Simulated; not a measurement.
# Si4Ba4Rh4, PBE: a self-consistent calculation at fixed positions

Program: an electronic-structure code (development build), plane waves with its own PAW datasets. The cell is a known structure type with other elements put in, then strained and with its atoms displaced. It was generated, and needn't be a real material.

## Input

Lengths are in Å, energies in eV and positions fractional. Keys for the starting density, mixing and convergence are left out.

```yaml
crystal:
  lattice:
    - [7.367583, -0.003165, 0.000725]
    - [-0.001863, 4.339149, -0.038597]
    - [0.000831, -0.075174, 8.492905]
  atoms:
    - { symbol: Si, position: [0.775747, 0.270468, 0.633779] }
    - { symbol: Si, position: [0.735914, 0.751112, 0.141022] }
    - { symbol: Si, position: [0.271878, 0.244373, 0.858925] }
    - { symbol: Si, position: [0.216021, 0.724666, 0.363] }
    - { symbol: Ba, position: [0.052168, 0.266467, 0.163456] }
    - { symbol: Ba, position: [0.48059, 0.764638, 0.675457] }
    - { symbol: Ba, position: [0.528631, 0.260169, 0.331931] }
    - { symbol: Ba, position: [0.964106, 0.743767, 0.820117] }
    - { symbol: Rh, position: [0.152622, 0.247675, 0.581747] }
    - { symbol: Rh, position: [0.354744, 0.746707, 0.068969] }
    - { symbol: Rh, position: [0.632346, 0.286203, 0.942262] }
    - { symbol: Rh, position: [0.853148, 0.758012, 0.437798] }
kpoints:
  mp_grid: { grid: [3, 4, 2], shift: [0.5, 0.5, 0.0] }
magnetization:
  spin_polarized: false
scf:
  occupations: { method: fermi_dirac }
  lower_state_search: "off"
hamiltonian:
  pseudopotentials: { kind: paw }
  xc: pbe
basis:
  ecutwfc: 420
```

## Result

- Free energy: -51954.0065 eV per cell, -4329.5005 eV per atom (its zero depends on the PAW datasets)
- Energy extrapolated to zero smearing: -51953.8198 eV per cell
- Valence electrons: 124
- k-points at the start of the run: 12
- Spin: not polarised

Electrons near each atom are the smooth valence density's integral over a sphere (radii in Å: Si 1.40, Ba 1.40, Rh 1.40). The spheres may overlap, only waves up to 11 Å⁻¹ are summed, and the values aren't ionic charges.

| Atom | Electrons |
|---|---|
| Si 1 | 3.20 |
| Si 2 | 3.14 |
| Si 3 | 3.25 |
| Si 4 | 3.18 |
| Ba 5 | 7.53 |
| Ba 6 | 7.52 |
| Ba 7 | 7.51 |
| Ba 8 | 7.52 |
| Rh 9 | 16.06 |
| Rh 10 | 16.03 |
| Rh 11 | 16.01 |
| Rh 12 | 16.04 |

Long-wave Fourier components of the smooth valence density, as its integral over the cell times exp(-iG·r), in electrons:

| h k l | d, Å | Re | Im |
|---|---|---|---|
| 0 0 1 | 8.492 | 0.57 | 1.29 |
| 1 0 0 | 7.368 | -1.64 | -1.44 |
| 1 0 1 | 5.566 | -21.0 | -0.44 |
| 1 0 -1 | 5.564 | -21.6 | -2.66 |
| 0 1 0 | 4.339 | -3.67 | 0.32 |
| 0 0 2 | 4.246 | 21.2 | -3.74 |
| 0 1 -1 | 3.892 | -12.6 | -0.91 |
| 0 1 1 | 3.836 | 5.24 | -0.93 |
| 1 -1 0 | 3.740 | 4.20 | -2.76 |
| 1 1 0 | 3.737 | -0.88 | -0.29 |
| 2 0 0 | 3.684 | -1.55 | -1.43 |
| 1 0 2 | 3.679 | -28.0 | 1.11 |
| 1 0 -2 | 3.679 | 24.0 | 3.52 |
| 1 -1 1 | 3.442 | -26.1 | 0.63 |

This state isn't known to be the ground state.
